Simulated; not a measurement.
# Se8Cm4, PBE: a self-consistent calculation at fixed positions

Program: an electronic-structure code (development build), plane waves with its own PAW datasets. The cell matches entry 9008340 of the Crystallography Open Database, at 1.006 times its volume per atom.

## Input

Lengths are in Å, energies in eV and positions fractional. Keys for the starting density, mixing and convergence are left out.

```yaml
crystal:
  lattice:
    - [4.10407714, 4.10407714, 0.0]
    - [0.0, 4.10407714, 8.38550332]
    - [4.10407714, 0.0, 8.38550332]
  atoms:
    - { symbol: Se, position: [0.0, 0.0, 0.0] }
    - { symbol: Se, position: [0.5, 0.5, 0.5] }
    - { symbol: Se, position: [0.0, 0.5, 0.5] }
    - { symbol: Se, position: [0.5, 0.0, 0.0] }
    - { symbol: Se, position: [0.435, 0.565, 0.065] }
    - { symbol: Se, position: [0.935, 0.065, 0.565] }
    - { symbol: Se, position: [0.065, 0.435, 0.935] }
    - { symbol: Se, position: [0.565, 0.935, 0.435] }
    - { symbol: Cm, position: [0.115, 0.885, 0.385], spin: 7.0 }
    - { symbol: Cm, position: [0.615, 0.385, 0.885], spin: -7.0 }
    - { symbol: Cm, position: [0.385, 0.115, 0.615], spin: 7.0 }
    - { symbol: Cm, position: [0.885, 0.615, 0.115], spin: -7.0 }
kpoints:
  mp_grid: { grid: [4, 4, 4], shift: [0.0, 0.5, 0.5] }
magnetization:
  spin_polarized: true
scf:
  occupations: { method: fermi_dirac }
hamiltonian:
  pseudopotentials: { kind: paw }
  xc: pbe
basis:
  ecutwfc: 420
```

## Result

- Free energy: -108547.5262 eV per cell, -9045.6272 eV per atom (its zero depends on the PAW datasets)
- Energy extrapolated to zero smearing: -108547.4727 eV per cell
- Valence electrons: 200
- k-points at the start of the run: 17
- Spin: collinear
- Total spin moment of the cell: about 0.0 μB

Electrons near each atom are the smooth valence density's integral over a sphere (radii in Å: Se 1.40, Cm 1.40). The spheres may overlap, only waves up to 11 Å⁻¹ are summed, and the values aren't ionic charges. The spin moments are the program's own, from other spheres that don't overlap.

| Atom | Electrons | Spin moment, μB |
|---|---|---|
| Se 1 | 14.98 | 0.00 |
| Se 2 | 14.98 | 0.00 |
| Se 3 | 14.98 | 0.00 |
| Se 4 | 14.98 | 0.00 |
| Se 5 | 15.11 | 0.00 |
| Se 6 | 15.11 | 0.00 |
| Se 7 | 15.11 | 0.00 |
| Se 8 | 15.11 | 0.00 |
| Cm 9 | 15.34 | 6.66 |
| Cm 10 | 15.34 | -6.66 |
| Cm 11 | 15.34 | 6.66 |
| Cm 12 | 15.34 | -6.66 |

Long-wave Fourier components of the smooth valence density, as its integral over the cell times exp(-iG·r), in electrons:

| h k l | d, Å | Re | Im |
|---|---|---|---|
| 0 1 1 | 8.386 | 10.7 | 0.00 |
| 0 2 2 | 4.193 | -0.21 | 0.00 |
| 1 0 -1 | 3.686 | 0.00 | 9.56 |
| 1 1 2 | 3.686 | 0.00 | 9.56 |
| 1 2 1 | 3.686 | 0.00 | -9.56 |
| 1 -1 0 | 3.686 | 0.00 | -9.56 |
| 1 -2 -1 | 2.933 | 0.00 | -33.8 |
| 1 2 3 | 2.933 | 0.00 | 33.8 |
| 1 3 2 | 2.933 | 0.00 | -33.8 |
| 1 -1 -2 | 2.933 | 0.00 | 33.8 |
| 0 1 -1 | 2.902 | -37.2 | 0.00 |
| 2 1 1 | 2.902 | -37.2 | 0.00 |
| 0 3 3 | 2.795 | 86.1 | 0.00 |
| 0 0 2 | 2.742 | 73.4 | 0.00 |

This state isn't known to be the ground state. An open f shell has many self-consistent states, and a run often ends in a higher one.
